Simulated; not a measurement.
# O8Mg2Na4Si2, a composed functional: a self-consistent calculation at fixed positions

Program: an electronic-structure code (development build), plane waves with its own PAW datasets. The cell is strained, with displaced atoms. It was generated, and needn't be a real material.

## Input

Lengths are in Å, energies in eV and positions fractional. Keys for the starting density, mixing and convergence are left out.

```yaml
crystal:
  lattice:
    - [6.987471, 0.005288, -0.049015]
    - [0.004134, 5.286022, -0.014737]
    - [-0.034013, -0.014133, 5.22988]
  atoms:
    - { symbol: O, position: [0.717598, 0.601013, 0.428698] }
    - { symbol: O, position: [0.232274, 0.381529, 0.947258] }
    - { symbol: O, position: [0.268432, 0.729831, 0.298511] }
    - { symbol: O, position: [0.770327, 0.314146, 0.777265] }
    - { symbol: Mg, position: [1.0e-06, 0.174132, 0.972401] }
    - { symbol: Mg, position: [0.498775, 0.815743, 0.500758] }
    - { symbol: O, position: [0.931859, 0.224936, 0.347944] }
    - { symbol: O, position: [0.423661, 0.770212, 0.87598] }
    - { symbol: O, position: [0.566267, 0.167026, 0.432082] }
    - { symbol: O, position: [0.046989, 0.822554, 0.909745] }
    - { symbol: Na, position: [0.496845, 0.189087, 0.992451] }
    - { symbol: Na, position: [0.014787, 0.821387, 0.494544] }
    - { symbol: Na, position: [0.745666, 0.676211, 0.004905] }
    - { symbol: Na, position: [0.256523, 0.335838, 0.489304] }
    - { symbol: Si, position: [0.271329, 0.714167, 0.016326] }
    - { symbol: Si, position: [0.762289, 0.301926, 0.518831] }
kpoints:
  mp_grid: { grid: [3, 4, 4], shift: [0.5, 0.0, 0.5] }
magnetization:
  spin_polarized: false
scf:
  occupations: { method: fermi_dirac }
  lower_state_search: "off"
hamiltonian:
  pseudopotentials: { kind: paw }
  xc: { exchange: r2scan, correlation: pbe }
basis:
  ecutwfc: 500
```

## Result

- Free energy: -15649.9699 eV per cell, -978.1231 eV per atom (its zero depends on the PAW datasets)
- Energy extrapolated to zero smearing: -15649.9699 eV per cell
- Valence electrons: 112
- k-points at the start of the run: 24
- Spin: not polarised

Electrons near each atom are the smooth valence density's integral over a sphere (radii in Å: O 0.95, Mg 1.40, Na 1.40, Si 1.40). The spheres may overlap, only waves up to 11 Å⁻¹ are summed, and the values aren't ionic charges.

| Atom | Electrons |
|---|---|
| O 1 | 5.89 |
| O 2 | 5.82 |
| O 3 | 6.05 |
| O 4 | 6.15 |
| Mg 5 | 9.75 |
| Mg 6 | 9.79 |
| O 7 | 5.95 |
| O 8 | 6.16 |
| O 9 | 5.93 |
| O 10 | 5.85 |
| Na 11 | 8.53 |
| Na 12 | 8.58 |
| Na 13 | 8.44 |
| Na 14 | 8.36 |
| Si 15 | 8.74 |
| Si 16 | 9.26 |

Long-wave Fourier components of the smooth valence density, as the integral over the cell of the density times exp(-iG·r), in electrons:

| h k l | d, Å | Re | Im |
|---|---|---|---|
| 1 0 0 | 6.987 | -0.78 | -0.65 |
| 0 1 0 | 5.286 | -0.05 | 0.44 |
| 0 0 1 | 5.229 | -0.25 | 0.42 |
| 1 1 0 | 4.218 | 3.73 | -5.42 |
| 1 0 -1 | 4.214 | 6.94 | -2.18 |
| 1 -1 0 | 4.213 | -0.95 | 2.62 |
| 1 0 1 | 4.160 | 3.58 | -1.70 |
| 0 1 -1 | 3.728 | -1.64 | -5.48 |
| 0 1 1 | 3.708 | 1.86 | -5.33 |
| 2 0 0 | 3.494 | 6.89 | 0.56 |
| 1 1 -1 | 3.304 | -0.56 | -2.60 |
| 1 -1 -1 | 3.287 | 3.47 | -1.10 |
| 1 -1 1 | 3.275 | 6.14 | -0.90 |
| 1 1 1 | 3.264 | 1.04 | -0.44 |

This state isn't known to be the ground state.
